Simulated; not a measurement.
# CuHg2Ti, PBE: a self-consistent calculation at fixed positions

Program: an electronic-structure code (development build), plane waves with its own PAW datasets. The cell is strained, with displaced atoms. It was generated, and needn't be a real material.

## Input

Lengths are in Å, energies in eV and positions fractional. Keys for the starting density, mixing and convergence are left out.

```yaml
crystal:
  lattice:
    - [0.150418, 3.194439, 3.158431]
    - [3.213035, 0.123451, 3.185398]
    - [3.245693, 3.254064, 0.090793]
  atoms:
    - { symbol: Cu, position: [0.50734, 0.486549, 0.453306] }
    - { symbol: Hg, position: [0.775195, 0.747246, 0.705426] }
    - { symbol: Hg, position: [0.023764, 0.068498, 0.967653] }
    - { symbol: Ti, position: [0.258716, 0.248851, 0.258571] }
kpoints:
  mp_grid: { grid: [5, 5, 5], shift: [0.0, 0.0, 0.5] }
magnetization:
  spin_polarized: false
scf:
  occupations: { method: fermi_dirac }
  lower_state_search: "off"
hamiltonian:
  pseudopotentials: { kind: paw }
  xc: pbe
basis:
  ecutwfc: 420
```

## Result

- Free energy: -36749.7309 eV per cell, -9187.4327 eV per atom (its zero depends on the PAW datasets)
- Energy extrapolated to zero smearing: -36749.6955 eV per cell
- Valence electrons: 71
- k-points at the start of the run: 63
- Spin: not polarised

Electrons near each atom are the smooth valence density's integral over a sphere (radii in Å: Cu 1.40, Hg 1.40, Ti 1.40). The spheres may overlap, only waves up to 11 Å⁻¹ are summed, and the values aren't ionic charges.

| Atom | Electrons |
|---|---|
| Cu 1 | 18.75 |
| Hg 2 | 19.01 |
| Hg 3 | 19.07 |
| Ti 4 | 10.95 |

Long-wave Fourier components of the smooth valence density, as its integral over the cell times exp(-iG·r), in electrons:

| h k l | d, Å | Re | Im |
|---|---|---|---|
| 1 1 1 | 3.774 | 1.47 | -16.5 |
| 0 0 1 | 3.632 | -5.48 | 3.77 |
| 0 1 0 | 3.584 | -2.87 | -1.30 |
| 1 0 0 | 3.542 | 0.14 | 4.36 |
| 1 0 1 | 3.158 | 7.00 | 3.64 |
| 0 1 1 | 3.149 | 6.52 | -0.84 |
| 1 1 0 | 3.124 | 5.34 | -4.34 |
| 1 1 2 | 2.297 | 33.6 | 8.68 |
| 1 2 1 | 2.260 | 32.3 | -0.71 |
| 2 1 1 | 2.242 | 34.3 | -2.12 |
| 0 1 -1 | 2.201 | 33.1 | -9.76 |
| 1 0 -1 | 2.178 | 32.9 | -10.8 |
| 1 -1 0 | 2.168 | 34.2 | -1.01 |
| 1 2 2 | 1.952 | -6.19 | -9.40 |

This state isn't known to be the ground state.
